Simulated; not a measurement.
# Si4Cu4Nb5, PBE: a self-consistent calculation at fixed positions

Program: an electronic-structure code (development build), plane waves with its own PAW datasets. The cell is strained, with displaced atoms. It was generated, and needn't be a real material.

## Input

Lengths are in Å, energies in eV and positions fractional. Keys for the starting density, mixing and convergence are left out.

```yaml
crystal:
  lattice:
    - [0.011831, -0.019254, 3.655146]
    - [5.215551, -5.238026, 1.871565]
    - [5.167307, 5.201613, -1.838077]
  atoms:
    - { symbol: Si, position: [0.282614, 0.182191, 0.67255] }
    - { symbol: Si, position: [0.409296, 0.298909, 0.179408] }
    - { symbol: Si, position: [0.763913, 0.810573, 0.298882] }
    - { symbol: Si, position: [0.536733, 0.702422, 0.826245] }
    - { symbol: Cu, position: [0.389593, 0.685799, 0.471109] }
    - { symbol: Cu, position: [0.056367, 0.519363, 0.675806] }
    - { symbol: Cu, position: [0.620056, 0.319292, 0.52634] }
    - { symbol: Cu, position: [0.91835, 0.46267, 0.322063] }
    - { symbol: Nb, position: [0.142179, 0.056869, 0.352039] }
    - { symbol: Nb, position: [0.237752, 0.650041, 0.064334] }
    - { symbol: Nb, position: [0.915656, 0.934835, 0.681106] }
    - { symbol: Nb, position: [0.810505, 0.328026, 0.941524] }
    - { symbol: Nb, position: [0.524496, 0.995686, 0.012399] }
kpoints:
  mp_grid: { grid: [5, 3, 3], shift: [0.5, 0.0, 0.5] }
magnetization:
  spin_polarized: false
scf:
  occupations: { method: fermi_dirac }
  lower_state_search: "off"
hamiltonian:
  pseudopotentials: { kind: paw }
  xc: pbe
basis:
  ecutwfc: 420
```

## Result

- Free energy: -51810.3797 eV per cell, -3985.4138 eV per atom (its zero depends on the PAW datasets)
- Energy extrapolated to zero smearing: -51810.2938 eV per cell
- Valence electrons: 157
- k-points at the start of the run: 23
- Spin: not polarised

Electrons near each atom are the smooth valence density's integral over a sphere (radii in Å: Si 1.40, Cu 1.40, Nb 1.40). The spheres may overlap, only waves up to 11 Å⁻¹ are summed, and the values aren't ionic charges.

| Atom | Electrons |
|---|---|
| Si 1 | 3.81 |
| Si 2 | 3.85 |
| Si 3 | 3.79 |
| Si 4 | 3.82 |
| Cu 5 | 18.77 |
| Cu 6 | 18.74 |
| Cu 7 | 18.90 |
| Cu 8 | 18.81 |
| Nb 9 | 11.33 |
| Nb 10 | 11.35 |
| Nb 11 | 11.34 |
| Nb 12 | 11.31 |
| Nb 13 | 11.40 |

Long-wave Fourier components of the smooth valence density, as its integral over the cell times exp(-iG·r), in electrons:

| h k l | d, Å | Re | Im |
|---|---|---|---|
| 0 1 0 | 7.380 | -28.9 | -1.68 |
| 0 0 1 | 7.329 | -30.1 | -0.73 |
| 0 1 -1 | 5.210 | 17.9 | 0.44 |
| 0 1 1 | 5.191 | 17.7 | 1.55 |
| 0 2 0 | 3.690 | 16.1 | 4.01 |
| 0 0 2 | 3.665 | 18.4 | -0.26 |
| 1 1 -1 | 3.460 | 5.25 | 3.84 |
| 1 1 0 | 3.454 | 10.2 | -5.47 |
| 1 0 -1 | 3.441 | 3.20 | -2.96 |
| 1 0 0 | 3.438 | 9.23 | 0.93 |
| 0 2 -1 | 3.301 | 8.01 | -1.89 |
| 0 2 1 | 3.291 | -1.96 | -1.15 |
| 0 1 -2 | 3.287 | -2.88 | -2.27 |
| 0 1 2 | 3.278 | 5.90 | 0.55 |

This state isn't known to be the ground state.
